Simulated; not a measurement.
# Cu2Al2Br8, r2SCAN +U: a self-consistent calculation at fixed positions

Program: an electronic-structure code (development build), plane waves with its own PAW datasets. The cell is a slab in vacuum. It was generated, and needn't be a real material.

## Input

Lengths are in Å, energies in eV and positions fractional. Keys for the starting density, mixing and convergence are left out.

```yaml
crystal:
  lattice:
    - [6.047727, 0.0, 0.0]
    - [-0.447166, 10.7733, 0.0]
    - [0.0, 0.0, 21.54250976]
  atoms:
    - { symbol: Cu, position: [0.491122, 0.499911, 0.39589494] }
    - { symbol: Cu, position: [0.500157, 0.003749, 0.3945687] }
    - { symbol: Al, position: [0.987271, 0.243405, 0.40075983] }
    - { symbol: Al, position: [0.472453, 0.753887, 0.53146018] }
    - { symbol: Br, position: [0.226423, 0.382879, 0.46067279] }
    - { symbol: Br, position: [0.229622, 0.634652, 0.59110262] }
    - { symbol: Br, position: [0.745292, 0.382431, 0.6020524] }
    - { symbol: Br, position: [0.727601, 0.636591, 0.47150578] }
    - { symbol: Br, position: [0.7534, 0.131871, 0.46328459] }
    - { symbol: Br, position: [0.714185, 0.879905, 0.59285763] }
    - { symbol: Br, position: [0.211495, 0.131257, 0.6054313] }
    - { symbol: Br, position: [0.245253, 0.877281, 0.47027448] }
kpoints:
  mp_grid: { grid: [3, 2, 1], shift: [0.0, 0.5, 0.0] }
magnetization:
  spin_polarized: false
scf:
  occupations: { method: fermi_dirac, width: 0.0271 }
  lower_state_search: "off"
hamiltonian:
  pseudopotentials: { kind: paw }
  xc: r2scan
  hubbard:
    projectors: all-electron-ortho-atomic
    sites: [{ species: Cu, l: d, u_eff: 4.37 }]
efield:
  axis: 3
  dipole_correction: true
basis:
  ecutwfc: 500
```

## Result

- Free energy: -36686.4699 eV per cell, -3057.2058 eV per atom (its zero depends on the PAW datasets)
- Energy extrapolated to zero smearing: -36686.4305 eV per cell
- Valence electrons: 100
- k-points at the start of the run: 3
- Spin: not polarised

Electrons near each atom are the smooth valence density's integral over a sphere (radii in Å: Cu 1.40, Al 1.40, Br 1.40). The spheres may overlap, only waves up to 11 Å⁻¹ are summed, and the values aren't ionic charges.

| Atom | Electrons |
|---|---|
| Cu 1 | 18.08 |
| Cu 2 | 18.03 |
| Al 3 | 1.95 |
| Al 4 | 2.23 |
| Br 5 | 6.09 |
| Br 6 | 6.09 |
| Br 7 | 5.79 |
| Br 8 | 6.09 |
| Br 9 | 6.13 |
| Br 10 | 6.07 |
| Br 11 | 5.77 |
| Br 12 | 6.12 |

Eigenvalues of the Hubbard occupation matrices (for one spin):

- Cu 1 3d: 0.99 0.99 1.00 1.00 1.00
- Cu 2 3d: 0.99 0.99 1.00 1.00 1.00

Long-wave Fourier components of the smooth valence density, as its integral over the cell times exp(-iG·r), in electrons:

| h k l | d, Å | Re | Im |
|---|---|---|---|
| 0 0 1 | 21.543 | -84.4 | -13.8 |
| 0 1 0 | 10.773 | 0.17 | -0.10 |
| 0 0 2 | 10.771 | 45.0 | 23.0 |
| 0 1 1 | 9.636 | -2.18 | -0.94 |
| 0 1 -1 | 9.636 | 2.20 | -0.97 |
| 0 1 2 | 7.617 | 3.43 | 3.18 |
| 0 1 -2 | 7.617 | -4.20 | 3.35 |
| 0 0 3 | 7.181 | 0.12 | -24.9 |
| 1 0 0 | 6.043 | -33.9 | -1.08 |
| 0 1 3 | 5.975 | -3.98 | -4.81 |
| 0 1 -3 | 5.975 | 5.17 | -5.24 |
| 1 0 1 | 5.818 | 26.4 | 20.8 |
| 1 0 -1 | 5.818 | 27.6 | -19.2 |
| 0 2 0 | 5.387 | 30.1 | -0.76 |

This state isn't known to be the ground state.
